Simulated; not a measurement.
# Ce2Ru4, PBE: a self-consistent calculation at fixed positions

Program: an electronic-structure code (development build), plane waves with its own PAW datasets. The cell matches entry 1541239 of the Crystallography Open Database, at 1.023 times its volume per atom.

## Input

Lengths are in Å, energies in eV and positions fractional. Keys for the starting density, mixing and convergence are left out.

```yaml
crystal:
  lattice:
    - [0.0, 3.82977275, 3.82977275]
    - [3.82977275, 0.0, 3.82977275]
    - [3.82977275, 3.82977275, 0.0]
  atoms:
    - { symbol: Ce, position: [0.0, 0.0, 0.0], spin: 1.0 }
    - { symbol: Ce, position: [0.25, 0.25, 0.25], spin: -1.0 }
    - { symbol: Ru, position: [0.625, 0.625, 0.625], spin: 2.0 }
    - { symbol: Ru, position: [0.125, 0.625, 0.625], spin: -2.0 }
    - { symbol: Ru, position: [0.625, 0.625, 0.125], spin: 2.0 }
    - { symbol: Ru, position: [0.625, 0.125, 0.625], spin: -2.0 }
kpoints:
  mp_grid: { grid: [4, 4, 4], shift: [0.0, 0.0, 0.0] }
magnetization:
  spin_polarized: true
scf:
  occupations: { method: methfessel_paxton, width: 0.1274 }
hamiltonian:
  pseudopotentials: { kind: paw }
  xc: pbe
basis:
  ecutwfc: 420
```

## Result

- Free energy: -36667.3499 eV per cell, -6111.2250 eV per atom (its zero depends on the PAW datasets)
- Energy extrapolated to zero smearing: -36667.3502 eV per cell
- Valence electrons: 88
- k-points at the start of the run: 18
- Spin: collinear, with every site's spin moment under 0.01 μB

Electrons near each atom are the smooth valence density's integral over a sphere (radii in Å: Ce 1.40, Ru 1.40). The spheres may overlap, only waves up to 11 Å⁻¹ are summed, and the values aren't ionic charges.

| Atom | Electrons |
|---|---|
| Ce 1 | 9.45 |
| Ce 2 | 9.45 |
| Ru 3 | 15.18 |
| Ru 4 | 15.18 |
| Ru 5 | 15.18 |
| Ru 6 | 15.18 |

Long-wave Fourier components of the smooth valence density, as its integral over the cell times exp(-iG·r), in electrons:

| h k l | d, Å | Re | Im |
|---|---|---|---|
| 0 1 0 | 4.422 | -10.3 | 10.3 |
| 1 0 0 | 4.422 | -10.3 | 10.3 |
| 0 0 1 | 4.422 | -10.3 | 10.3 |
| 1 1 1 | 4.422 | -10.3 | -10.3 |
| 1 -1 0 | 2.708 | 7.34 | 0.00 |
| 0 1 -1 | 2.708 | 7.34 | 0.00 |
| 1 0 -1 | 2.708 | 7.34 | 0.00 |
| 1 2 1 | 2.708 | 7.34 | 0.00 |
| 2 1 1 | 2.708 | 7.34 | 0.00 |
| 1 1 2 | 2.708 | 7.34 | 0.00 |
| 0 2 1 | 2.309 | 12.7 | 12.7 |
| 1 1 -1 | 2.309 | 12.7 | -12.7 |
| 1 2 0 | 2.309 | 12.7 | 12.7 |
| 1 -1 1 | 2.309 | 12.7 | -12.7 |

This state isn't known to be the ground state. An open f shell has many self-consistent states, and a run often ends in a higher one.
